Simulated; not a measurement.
# CuCl2Ca2O2, r2SCAN +U: a self-consistent calculation at fixed positions

Program: an electronic-structure code (development build), plane waves with its own PAW datasets. The cell matches entry 1550295 of the Crystallography Open Database, at 1.014 times its volume per atom.

## Input

Lengths are in Å, energies in eV and positions fractional. Keys for the starting density, mixing and convergence are left out.

```yaml
crystal:
  lattice:
    - [-1.94297254, 1.94297254, 7.55091973]
    - [1.94297254, -1.94297254, 7.55091973]
    - [1.94297254, 1.94297254, -7.55091973]
  atoms:
    - { symbol: Cu, position: [0.5, 0.5, 0.0] }
    - { symbol: Cl, position: [0.31738, 0.31738, 0.0] }
    - { symbol: Cl, position: [0.68262, 0.68262, 0.0] }
    - { symbol: Ca, position: [0.10434, 0.10434, 0.0] }
    - { symbol: Ca, position: [0.89566, 0.89566, 0.0] }
    - { symbol: O, position: [0.5, 0.0, 0.5] }
    - { symbol: O, position: [0.0, 0.5, 0.5] }
kpoints:
  mp_grid: { grid: [5, 5, 7], shift: [0.0, 0.0, 0.5] }
magnetization:
  spin_polarized: true
scf:
  occupations: { method: fermi_dirac }
hamiltonian:
  pseudopotentials: { kind: paw }
  xc: r2scan
  hubbard:
    projectors: all-electron-ortho-atomic
    sites: [{ species: Cu, l: d, u_eff: 5.89 }]
basis:
  ecutwfc: 500
```

## Result

- Free energy: -13588.8034 eV per cell, -1941.2576 eV per atom (its zero depends on the PAW datasets)
- Energy extrapolated to zero smearing: -13588.8005 eV per cell
- Valence electrons: 65
- k-points at the start of the run: 54
- Spin: collinear
- Total spin moment of the cell: about -1.0 μB

Electrons near each atom are the smooth valence density's integral over a sphere (radii in Å: Cu 1.40, Cl 1.28, Ca 1.40, O 0.95). The spheres may overlap, only waves up to 11 Å⁻¹ are summed, and the values aren't ionic charges. The spin moments are the program's own, from other spheres that don't overlap.

| Atom | Electrons | Spin moment, μB |
|---|---|---|
| Cu 1 | 19.11 | -0.73 |
| Cl 2 | 6.27 | 0.00 |
| Cl 3 | 6.27 | 0.00 |
| Ca 4 | 8.41 | 0.00 |
| Ca 5 | 8.41 | 0.00 |
| O 6 | 5.75 | -0.12 |
| O 7 | 5.75 | -0.12 |

Eigenvalues of the Hubbard occupation matrices (spin up; spin down):

- Cu 1 3d: 0.31 0.98 1.00 1.00 1.00; 0.99 0.99 1.00 1.00 1.00

Long-wave Fourier components of the smooth valence density, as its integral over the cell times exp(-iG·r), in electrons:

| h k l | d, Å | Re | Im |
|---|---|---|---|
| 1 1 -1 | 7.551 | 25.8 | 0.00 |
| 2 2 -2 | 3.776 | 13.5 | 0.00 |
| 1 0 -1 | 3.763 | -9.02 | 0.00 |
| 0 1 0 | 3.763 | -9.02 | 0.00 |
| 0 1 -1 | 3.763 | -9.02 | 0.00 |
| 1 0 0 | 3.763 | -9.02 | 0.00 |
| 1 2 -2 | 3.076 | -11.9 | 0.00 |
| 1 2 -1 | 3.076 | -11.9 | 0.00 |
| 2 1 -2 | 3.076 | -11.9 | 0.00 |
| 2 1 -1 | 3.076 | -11.9 | 0.00 |
| 1 -1 0 | 2.748 | 21.8 | 0.00 |
| 0 0 1 | 2.748 | 21.8 | 0.00 |
| 0 2 -1 | 2.582 | 4.17 | 0.00 |
| 1 1 0 | 2.582 | 4.17 | 0.00 |

This state isn't known to be the ground state.
